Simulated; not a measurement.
# Cu2S8K4Nb2, a composed functional: a self-consistent calculation at fixed positions

Program: an electronic-structure code (development build), plane waves with its own PAW datasets. The cell is a slab in vacuum. It was generated, and needn't be a real material.

## Input

Lengths are in Å, energies in eV and positions fractional. Keys for the starting density, mixing and convergence are left out.

```yaml
crystal:
  lattice:
    - [5.647856, 0.0, 0.0]
    - [-2.827261, 6.545928, 0.0]
    - [0.0, 0.0, 23.043881]
  atoms:
    - { symbol: Cu, position: [0.728681, 0.23739, 0.128142] }
    - { symbol: Cu, position: [0.739438, 0.731607, 0.382197] }
    - { symbol: S, position: [0.865383, 0.02127, 0.180378] }
    - { symbol: S, position: [0.561999, 0.431422, 0.180362] }
    - { symbol: S, position: [0.126504, 0.450183, 0.073408] }
    - { symbol: S, position: [0.398321, 0.030725, 0.066612] }
    - { symbol: S, position: [0.573498, 0.949115, 0.326333] }
    - { symbol: S, position: [0.852395, 0.539757, 0.323446] }
    - { symbol: S, position: [0.320075, 0.525388, 0.437917] }
    - { symbol: S, position: [0.063917, 0.938361, 0.4435] }
    - { symbol: K, position: [0.242569, 0.250628, 0.310889] }
    - { symbol: K, position: [0.719755, 0.242543, 0.451141] }
    - { symbol: K, position: [0.223072, 0.741491, 0.209091] }
    - { symbol: K, position: [0.746647, 0.759875, 0.0564] }
    - { symbol: Nb, position: [0.229019, 0.235425, 0.125753] }
    - { symbol: Nb, position: [0.195794, 0.740612, 0.377246] }
kpoints:
  mp_grid: { grid: [4, 3, 1], shift: [0.5, 0.0, 0.0] }
magnetization:
  spin_polarized: false
scf:
  occupations: { method: gaussian, width: 0.0247 }
  lower_state_search: "off"
hamiltonian:
  pseudopotentials: { kind: paw }
  xc: { exchange: r2scan, correlation: pbe }
basis:
  ecutwfc: 500
```

## Result

- Free energy: -35823.2668 eV per cell, -2238.9542 eV per atom (its zero depends on the PAW datasets)
- Energy extrapolated to zero smearing: -35823.2668 eV per cell
- Valence electrons: 148
- k-points at the start of the run: 6
- Spin: not polarised

Electrons near each atom are the smooth valence density's integral over a sphere (radii in Å: Cu 1.40, S 1.32, K 1.40, Nb 1.40). The spheres may overlap, only waves up to 11 Å⁻¹ are summed, and the values aren't ionic charges.

| Atom | Electrons |
|---|---|
| Cu 1 | 18.70 |
| Cu 2 | 18.74 |
| S 3 | 5.41 |
| S 4 | 5.51 |
| S 5 | 5.48 |
| S 6 | 5.35 |
| S 7 | 5.38 |
| S 8 | 5.53 |
| S 9 | 5.34 |
| S 10 | 5.36 |
| K 11 | 7.80 |
| K 12 | 7.80 |
| K 13 | 7.80 |
| K 14 | 7.80 |
| Nb 15 | 11.57 |
| Nb 16 | 11.47 |

Long-wave Fourier components of the smooth valence density, as its integral over the cell times exp(-iG·r), in electrons:

| h k l | d, Å | Re | Im |
|---|---|---|---|
| 0 0 1 | 23.044 | -2.85 | -97.7 |
| 0 0 2 | 11.522 | 2.69 | 0.36 |
| 0 0 3 | 7.681 | -4.17 | -63.0 |
| 0 1 0 | 6.546 | 0.37 | 0.18 |
| 0 1 1 | 6.297 | 3.82 | -28.9 |
| 0 1 -1 | 6.297 | 4.82 | -29.5 |
| 0 0 4 | 5.761 | -53.8 | 4.48 |
| 0 1 2 | 5.691 | -44.7 | -3.82 |
| 0 1 -2 | 5.691 | 46.7 | 7.16 |
| 1 -1 0 | 5.187 | 0.50 | -3.69 |
| 1 0 0 | 5.185 | 0.48 | 13.4 |
| 1 -1 1 | 5.060 | -9.19 | 3.64 |
| 1 -1 -1 | 5.060 | -3.32 | 3.30 |
| 1 0 1 | 5.058 | 3.21 | -0.67 |

This state isn't known to be the ground state.
